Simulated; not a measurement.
# Cu2Sc2I4, r2SCAN: a self-consistent calculation at fixed positions

Program: an electronic-structure code (development build), plane waves with its own PAW datasets. The cell is disordered. It was generated, and needn't be a real material.

## Input

Lengths are in Å, energies in eV and positions fractional. Keys for the starting density, mixing and convergence are left out.

```yaml
crystal:
  lattice:
    - [6.88516, 0.441539, 0.136725]
    - [-1.943929, 6.582028, 1.059287]
    - [-0.912888, -0.475373, 5.859896]
  atoms:
    - { symbol: Cu, position: [0.561055, 0.191857, 0.062131] }
    - { symbol: Cu, position: [0.339448, 0.324552, 0.5989] }
    - { symbol: Sc, position: [0.946394, 0.622867, 0.711405] }
    - { symbol: Sc, position: [0.860331, 0.113178, 0.635766] }
    - { symbol: I, position: [0.047513, 0.292701, 0.145302] }
    - { symbol: I, position: [0.4039, 0.880609, 0.714499] }
    - { symbol: I, position: [0.748924, 0.619724, 0.181301] }
    - { symbol: I, position: [0.351651, 0.754952, 0.225545] }
kpoints:
  mp_grid: { grid: [3, 3, 3], shift: [0.0, 0.0, 0.0] }
magnetization:
  spin_polarized: false
scf:
  occupations: { method: gaussian, width: 0.0264 }
  lower_state_search: "off"
hamiltonian:
  pseudopotentials: { kind: paw }
  xc: r2scan
basis:
  ecutwfc: 500
```

## Result

- Free energy: -47651.6882 eV per cell, -5956.4610 eV per atom (its zero depends on the PAW datasets)
- Energy extrapolated to zero smearing: -47651.6874 eV per cell
- Valence electrons: 128
- k-points at the start of the run: 14
- Spin: not polarised

Electrons near each atom are the smooth valence density's integral over a sphere (radii in Å: Cu 1.40, Sc 1.40, I 1.40). The spheres may overlap, only waves up to 11 Å⁻¹ are summed, and the values aren't ionic charges.

| Atom | Electrons |
|---|---|
| Cu 1 | 17.93 |
| Cu 2 | 17.98 |
| Sc 3 | 9.15 |
| Sc 4 | 9.16 |
| I 5 | 15.05 |
| I 6 | 15.08 |
| I 7 | 15.08 |
| I 8 | 15.12 |

Long-wave Fourier components of the smooth valence density, as its integral over the cell times exp(-iG·r), in electrons:

| h k l | d, Å | Re | Im |
|---|---|---|---|
| 0 1 0 | 6.753 | -4.85 | -11.0 |
| 1 0 0 | 6.692 | -18.3 | -8.24 |
| 0 0 1 | 5.868 | 7.93 | -5.89 |
| 1 -1 0 | 5.324 | -13.9 | 0.62 |
| 1 0 -1 | 4.692 | -12.5 | 16.6 |
| 0 1 1 | 4.642 | 4.65 | 8.84 |
| 1 1 0 | 4.335 | -15.9 | -5.88 |
| 1 -1 -1 | 4.311 | -21.9 | -8.81 |
| 0 1 -1 | 4.243 | -2.87 | -16.4 |
| 1 0 1 | 4.177 | 5.41 | 14.8 |
| 1 -1 1 | 3.655 | -13.4 | -7.75 |
| 1 1 -1 | 3.516 | 15.9 | -0.80 |
| 1 1 1 | 3.458 | -18.1 | -11.0 |
| 0 2 0 | 3.377 | -38.4 | -4.61 |

This state isn't known to be the ground state.
